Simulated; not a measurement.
# Cd4I8, PBE: a self-consistent calculation at fixed positions

Program: an electronic-structure code (development build), plane waves with its own PAW datasets. The cell is strained, with displaced atoms. It was generated, and needn't be a real material.

## Input

Lengths are in Å, energies in eV and positions fractional. Keys for the starting density, mixing and convergence are left out.

```yaml
crystal:
  lattice:
    - [6.013592, 3.505228, -0.205258]
    - [-2.059968, 3.601248, -0.012072]
    - [-0.311421, -0.224741, 13.563926]
  atoms:
    - { symbol: Cd, position: [0.166206, 0.493448, 0.006272] }
    - { symbol: Cd, position: [0.657017, 0.007049, 0.000739] }
    - { symbol: Cd, position: [0.342015, 0.020638, 0.507323] }
    - { symbol: Cd, position: [0.848712, 0.501621, 0.496623] }
    - { symbol: I, position: [0.169868, 0.491794, 0.375677] }
    - { symbol: I, position: [0.658069, 0.999431, 0.37281] }
    - { symbol: I, position: [0.318959, 0.015344, 0.869636] }
    - { symbol: I, position: [0.820965, 0.47419, 0.878843] }
    - { symbol: I, position: [0.014826, 0.00685, 0.626087] }
    - { symbol: I, position: [0.486004, 0.494605, 0.618064] }
    - { symbol: I, position: [0.018925, 0.951586, 0.124214] }
    - { symbol: I, position: [0.494555, 0.49981, 0.124481] }
kpoints:
  mp_grid: { grid: [3, 4, 2], shift: [0.0, 0.5, 0.5] }
magnetization:
  spin_polarized: false
scf:
  occupations: { method: fermi_dirac }
  lower_state_search: "off"
hamiltonian:
  pseudopotentials: { kind: paw }
  xc: pbe
basis:
  ecutwfc: 420
```

## Result

- Free energy: -93126.5931 eV per cell, -7760.5494 eV per atom (its zero depends on the PAW datasets)
- Energy extrapolated to zero smearing: -93126.5931 eV per cell
- Valence electrons: 216
- k-points at the start of the run: 12
- Spin: not polarised

Electrons near each atom are the smooth valence density's integral over a sphere (radii in Å: Cd 1.40, I 1.40). The spheres may overlap, only waves up to 11 Å⁻¹ are summed, and the values aren't ionic charges.

| Atom | Electrons |
|---|---|
| Cd 1 | 18.75 |
| Cd 2 | 18.67 |
| Cd 3 | 18.79 |
| Cd 4 | 18.66 |
| I 5 | 15.15 |
| I 6 | 15.13 |
| I 7 | 15.13 |
| I 8 | 15.14 |
| I 9 | 15.14 |
| I 10 | 15.19 |
| I 11 | 15.16 |
| I 12 | 15.16 |

Long-wave Fourier components of the smooth valence density, as its integral over the cell times exp(-iG·r), in electrons:

| h k l | d, Å | Re | Im |
|---|---|---|---|
| 0 0 1 | 13.547 | -0.32 | -0.72 |
| 1 0 0 | 6.952 | -1.14 | -6.73 |
| 0 0 2 | 6.773 | 73.4 | -2.41 |
| 1 0 -1 | 6.335 | -1.20 | 1.01 |
| 1 0 1 | 6.045 | 0.97 | 1.47 |
| 1 0 -2 | 4.997 | 6.26 | 0.08 |
| 1 0 2 | 4.718 | -7.38 | 0.06 |
| 0 0 3 | 4.516 | -0.74 | -0.29 |
| 0 1 0 | 4.149 | -0.59 | -4.33 |
| 0 1 -1 | 3.973 | -5.24 | -0.83 |
| 0 1 1 | 3.961 | 5.07 | 4.83 |
| 1 0 -3 | 3.890 | 0.38 | 3.89 |
| 1 0 3 | 3.691 | -0.71 | -1.48 |
| 1 1 0 | 3.575 | -9.68 | 2.81 |

This state isn't known to be the ground state.
